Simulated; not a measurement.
# Si4Pt4, r2SCAN with spin-orbit coupling: a self-consistent calculation at fixed positions

Program: an electronic-structure code (development build), plane waves with its own PAW datasets. The cell is a known structure type with other elements put in, at an estimated volume. It was generated, and needn't be a real material.

## Input

Lengths are in Å, energies in eV and positions fractional. Keys for the starting density, mixing and convergence are left out.

```yaml
crystal:
  lattice:
    - [5.608748, 0.0, 0.0]
    - [0.0, 3.385738, 0.0]
    - [0.0, 0.0, 6.144032]
  atoms:
    - { symbol: Si, position: [0.177, 0.25, 0.5722] }
    - { symbol: Si, position: [0.323, 0.75, 0.0722] }
    - { symbol: Si, position: [0.677, 0.25, 0.9278] }
    - { symbol: Si, position: [0.823, 0.75, 0.4278] }
    - { symbol: Pt, position: [0.0043, 0.25, 0.1906] }
    - { symbol: Pt, position: [0.4957, 0.75, 0.6906] }
    - { symbol: Pt, position: [0.5043, 0.25, 0.3094] }
    - { symbol: Pt, position: [0.9957, 0.75, 0.8094] }
kpoints:
  mp_grid: { grid: [3, 5, 3], shift: [0.0, 0.5, 0.5] }
magnetization:
  noncollinear: true
  spin_orbit: true
scf:
  occupations: { method: fermi_dirac, width: 0.0485 }
hamiltonian:
  pseudopotentials: { kind: paw_fr }
  xc: r2scan
basis:
  ecutwfc: 500
```

## Result

- Free energy: -52608.1128 eV per cell, -6576.0141 eV per atom (its zero depends on the PAW datasets)
- Energy extrapolated to zero smearing: -52608.0989 eV per cell
- Valence electrons: 88
- k-points at the start of the run: 12
- Spin: spinor wavefunctions, with every site's spin moment under 0.01 μB

Electrons near each atom are the smooth valence density's integral over a sphere (radii in Å: Si 1.40, Pt 1.40). The spheres may overlap, only waves up to 11 Å⁻¹ are summed, and the values aren't ionic charges.

| Atom | Electrons |
|---|---|
| Si 1 | 3.79 |
| Si 2 | 3.79 |
| Si 3 | 3.79 |
| Si 4 | 3.79 |
| Pt 5 | 17.36 |
| Pt 6 | 17.36 |
| Pt 7 | 17.36 |
| Pt 8 | 17.36 |

Long-wave Fourier components of the smooth valence density, as its integral over the cell times exp(-iG·r), in electrons:

| h k l | d, Å | Re | Im |
|---|---|---|---|
| 1 0 1 | 4.142 | 16.7 | 0.00 |
| 1 0 -1 | 4.142 | 16.7 | 0.00 |
| 0 0 2 | 3.072 | -30.0 | 0.00 |
| 0 1 1 | 2.965 | -38.2 | 0.00 |
| 0 1 -1 | 2.965 | 38.2 | 0.00 |
| 2 0 0 | 2.804 | 38.6 | 0.00 |
| 1 0 2 | 2.694 | -2.68 | 0.00 |
| 1 0 -2 | 2.694 | 2.68 | 0.00 |
| 1 1 1 | 2.622 | 1.69 | 0.00 |
| 1 1 -1 | 2.622 | 1.69 | 0.00 |
| 1 -1 1 | 2.622 | -1.69 | 0.00 |
| 1 -1 -1 | 2.622 | -1.69 | 0.00 |
| 2 0 1 | 2.551 | -0.99 | 0.00 |
| 2 0 -1 | 2.551 | 0.99 | 0.00 |

This state isn't known to be the ground state.
